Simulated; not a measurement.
# Cu2ZnSnS4P, r2SCAN: a self-consistent calculation at fixed positions

Program: an electronic-structure code (development build), plane waves with its own PAW datasets. The cell is a crystal's, with a point defect. It was generated, and needn't be a real material.

## Input

Lengths are in Å, energies in eV and positions fractional. Keys for the starting density, mixing and convergence are left out.

```yaml
crystal:
  lattice:
    - [0.045605, 5.787067, 0.087114]
    - [5.552813, 0.045605, 0.177266]
    - [2.62225, 2.829373, -5.461055]
  atoms:
    - { symbol: Cu, position: [0.959857, 0.982932, 0.030445] }
    - { symbol: Cu, position: [0.768525, 0.246524, 0.481726] }
    - { symbol: Zn, position: [0.265336, 0.798396, 0.500781] }
    - { symbol: Sn, position: [0.525669, 0.490404, 0.027598] }
    - { symbol: S, position: [0.370252, 0.88881, 0.743013] }
    - { symbol: S, position: [0.102567, 0.126678, 0.260488] }
    - { symbol: S, position: [0.857418, 0.362535, 0.766232] }
    - { symbol: S, position: [0.622711, 0.654576, 0.254003] }
    - { symbol: P, position: [0.71372, 0.807941, 0.485306] }
kpoints:
  mp_grid: { grid: [4, 4, 3], shift: [0.5, 0.0, 0.5] }
magnetization:
  spin_polarized: false
scf:
  occupations: { method: fermi_dirac }
  lower_state_search: "off"
hamiltonian:
  pseudopotentials: { kind: paw }
  xc: r2scan
basis:
  ecutwfc: 500
```

## Result

- Free energy: -27007.9434 eV per cell, -3000.8826 eV per atom (its zero depends on the PAW datasets)
- Energy extrapolated to zero smearing: -27007.8877 eV per cell
- Valence electrons: 93
- k-points at the start of the run: 24
- Spin: not polarised

Electrons near each atom are the smooth valence density's integral over a sphere (radii in Å: Cu 1.40, Zn 1.40, Sn 1.40, S 1.32, P 1.39). The spheres may overlap, only waves up to 11 Å⁻¹ are summed, and the values aren't ionic charges.

| Atom | Electrons |
|---|---|
| Cu 1 | 18.59 |
| Cu 2 | 18.62 |
| Zn 3 | 11.41 |
| Sn 4 | 12.47 |
| S 5 | 5.54 |
| S 6 | 5.49 |
| S 7 | 5.42 |
| S 8 | 5.68 |
| P 9 | 4.87 |

Long-wave Fourier components of the smooth valence density, as its integral over the cell times exp(-iG·r), in electrons:

| h k l | d, Å | Re | Im |
|---|---|---|---|
| 0 0 1 | 5.583 | -3.17 | -7.58 |
| 1 0 0 | 5.200 | 5.90 | 16.9 |
| 0 1 0 | 5.095 | 11.7 | -3.02 |
| 1 0 1 | 5.075 | 9.07 | -5.43 |
| 0 1 1 | 4.845 | 0.15 | 3.22 |
| 1 1 1 | 4.032 | 3.51 | 4.15 |
| 1 -1 0 | 3.974 | 2.45 | 2.77 |
| 1 1 0 | 3.377 | 44.7 | -12.5 |
| 1 -1 1 | 3.276 | 46.3 | -15.8 |
| 1 -1 -1 | 3.200 | 41.9 | 13.2 |
| 0 1 -1 | 3.185 | 2.86 | 7.16 |
| 1 0 -1 | 3.173 | 2.68 | -0.85 |
| 1 1 2 | 3.170 | 43.8 | 5.87 |
| 1 0 2 | 3.088 | 3.55 | 10.3 |

This state isn't known to be the ground state.
